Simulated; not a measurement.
# Pr2B2Rh6, PBE +U: a self-consistent calculation at fixed positions

Program: an electronic-structure code (development build), plane waves with its own PAW datasets. The cell is strained, with displaced atoms. It was generated, and needn't be a real material.

## Input

Lengths are in Å, energies in eV and positions fractional. Keys for the starting density, mixing and convergence are left out.

```yaml
crystal:
  lattice:
    - [4.151839, 0.077922, -4.07287]
    - [0.127788, 4.253643, 0.049866]
    - [4.46611, 0.177655, 4.387141]
  atoms:
    - { symbol: Pr, position: [0.964656, 0.01745, 0.974385] }
    - { symbol: Pr, position: [0.487336, 0.043509, 0.482897] }
    - { symbol: B, position: [0.019527, 0.569375, 0.509836] }
    - { symbol: B, position: [0.50477, 0.462425, 0.020873] }
    - { symbol: Rh, position: [0.307025, 0.461695, 0.802416] }
    - { symbol: Rh, position: [0.746022, 0.528554, 0.190264] }
    - { symbol: Rh, position: [0.967412, 0.022486, 0.495948] }
    - { symbol: Rh, position: [0.486638, 0.04278, 0.975483] }
    - { symbol: Rh, position: [0.274575, 0.57042, 0.308142] }
    - { symbol: Rh, position: [0.770608, 0.505662, 0.761638] }
kpoints:
  mp_grid: { grid: [3, 4, 3], shift: [0.5, 0.0, 0.0] }
magnetization:
  spin_polarized: false
scf:
  occupations: { method: fermi_dirac }
hamiltonian:
  pseudopotentials: { kind: paw }
  xc: pbe
  hubbard:
    projectors: all-electron-ortho-atomic
    sites:
      - { species: Pr, l: f, u_eff: 6.54 }
      - { species: Rh, l: d, u_eff: 1.38 }
basis:
  ecutwfc: 420
```

## Result

- Free energy: -52589.5649 eV per cell, -5258.9565 eV per atom (its zero depends on the PAW datasets)
- Energy extrapolated to zero smearing: -52589.4618 eV per cell
- Valence electrons: 134
- k-points at the start of the run: 19
- Spin: not polarised

Electrons near each atom are the smooth valence density's integral over a sphere (radii in Å: Pr 1.40, B 1.15, Rh 1.40). The spheres may overlap, only waves up to 11 Å⁻¹ are summed, and the values aren't ionic charges.

| Atom | Electrons |
|---|---|
| Pr 1 | 10.62 |
| Pr 2 | 10.55 |
| B 3 | 3.23 |
| B 4 | 4.32 |
| Rh 5 | 16.85 |
| Rh 6 | 16.68 |
| Rh 7 | 16.50 |
| Rh 8 | 16.87 |
| Rh 9 | 16.60 |
| Rh 10 | 16.57 |

Eigenvalues of the Hubbard occupation matrices (for one spin):

- Pr 1 4f: 0.01 0.01 0.01 0.01 0.02 0.02 0.99
- Pr 2 4f: 0.01 0.01 0.01 0.01 0.01 0.02 0.99
- Rh 5 4d: 0.78 0.80 0.83 0.87 0.90
- Rh 6 4d: 0.79 0.81 0.82 0.86 0.91
- Rh 7 4d: 0.76 0.82 0.82 0.87 0.91
- Rh 8 4d: 0.76 0.81 0.84 0.87 0.90
- Rh 9 4d: 0.79 0.80 0.82 0.88 0.90
- Rh 10 4d: 0.77 0.79 0.83 0.86 0.90

Long-wave Fourier components of the smooth valence density, as the integral over the cell of the density times exp(-iG·r), in electrons:

| h k l | d, Å | Re | Im |
|---|---|---|---|
| 0 0 1 | 6.252 | 5.91 | 3.52 |
| 1 0 0 | 5.814 | -6.48 | 4.00 |
| 1 0 1 | 4.295 | -16.4 | 5.25 |
| 0 1 0 | 4.247 | -13.2 | -2.79 |
| 1 0 -1 | 4.221 | -13.6 | 5.78 |
| 0 1 1 | 3.611 | 3.92 | -3.46 |
| 1 1 0 | 3.472 | 4.90 | 4.50 |
| 0 1 -1 | 3.423 | -14.8 | -3.57 |
| 1 -1 0 | 3.389 | 4.76 | -3.39 |
| 0 0 2 | 3.126 | -0.24 | 14.8 |
| 1 1 1 | 3.112 | -11.8 | -9.63 |
| 1 -1 -1 | 3.025 | -5.57 | -14.0 |
| 1 1 -1 | 2.964 | -8.99 | 1.34 |
| 1 -1 1 | 2.935 | -1.25 | -4.15 |

This state isn't known to be the ground state. Spin polarisation was switched off, and a magnetic state may lie much lower.
